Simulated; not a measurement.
# CsHgF3, a composed functional: a self-consistent calculation at fixed positions

Program: an electronic-structure code (development build), plane waves with its own PAW datasets. The cell is a known structure type with other elements put in, at an estimated volume. It was generated, and needn't be a real material.

## Input

Lengths are in Å, energies in eV and positions fractional. Keys for the starting density, mixing and convergence are left out.

```yaml
crystal:
  lattice:
    - [4.570488, 0.0, 0.0]
    - [0.0, 4.570488, 0.0]
    - [0.0, 0.0, 4.570488]
  atoms:
    - { symbol: Cs, position: [0.0, 0.0, 0.0] }
    - { symbol: Hg, position: [0.5, 0.5, 0.5] }
    - { symbol: F, position: [0.0, 0.5, 0.5] }
    - { symbol: F, position: [0.5, 0.0, 0.5] }
    - { symbol: F, position: [0.5, 0.5, 0.0] }
kpoints:
  mp_grid: { grid: [4, 4, 4], shift: [0.0, 0.0, 0.0] }
magnetization:
  spin_polarized: false
scf:
  occupations: { method: fermi_dirac }
  lower_state_search: "off"
hamiltonian:
  pseudopotentials: { kind: paw }
  xc: { exchange: r2scan, correlation: pbe }
basis:
  ecutwfc: 500
```

## Result

- Free energy: -21943.1902 eV per cell, -4388.6380 eV per atom (its zero depends on the PAW datasets)
- Energy extrapolated to zero smearing: -21943.1902 eV per cell
- Valence electrons: 50
- k-points at the start of the run: 10
- Spin: not polarised

Electrons near each atom are the smooth valence density's integral over a sphere (radii in Å: Cs 1.40, Hg 1.40, F 0.96). The spheres may overlap, only waves up to 11 Å⁻¹ are summed, and the values aren't ionic charges.

| Atom | Electrons |
|---|---|
| Cs 1 | 6.70 |
| Hg 2 | 18.37 |
| F 3 | 6.72 |
| F 4 | 6.72 |
| F 5 | 6.72 |

Long-wave Fourier components of the smooth valence density, as its integral over the cell times exp(-iG·r), in electrons:

| h k l | d, Å | Re | Im |
|---|---|---|---|
| 0 0 1 | 4.571 | -16.9 | 0.00 |
| 0 1 0 | 4.571 | -16.9 | 0.00 |
| 1 0 0 | 4.571 | -16.9 | 0.00 |
| 0 1 1 | 3.232 | 10.9 | 0.00 |
| 0 1 -1 | 3.232 | 10.9 | 0.00 |
| 1 0 1 | 3.232 | 10.9 | 0.00 |
| 1 0 -1 | 3.232 | 10.9 | 0.00 |
| 1 1 0 | 3.232 | 10.9 | 0.00 |
| 1 -1 0 | 3.232 | 10.9 | 0.00 |
| 1 1 1 | 2.639 | 6.37 | 0.00 |
| 1 1 -1 | 2.639 | 6.37 | 0.00 |
| 1 -1 1 | 2.639 | 6.37 | 0.00 |
| 1 -1 -1 | 2.639 | 6.37 | 0.00 |
| 0 0 2 | 2.285 | 24.6 | 0.00 |

This state isn't known to be the ground state.
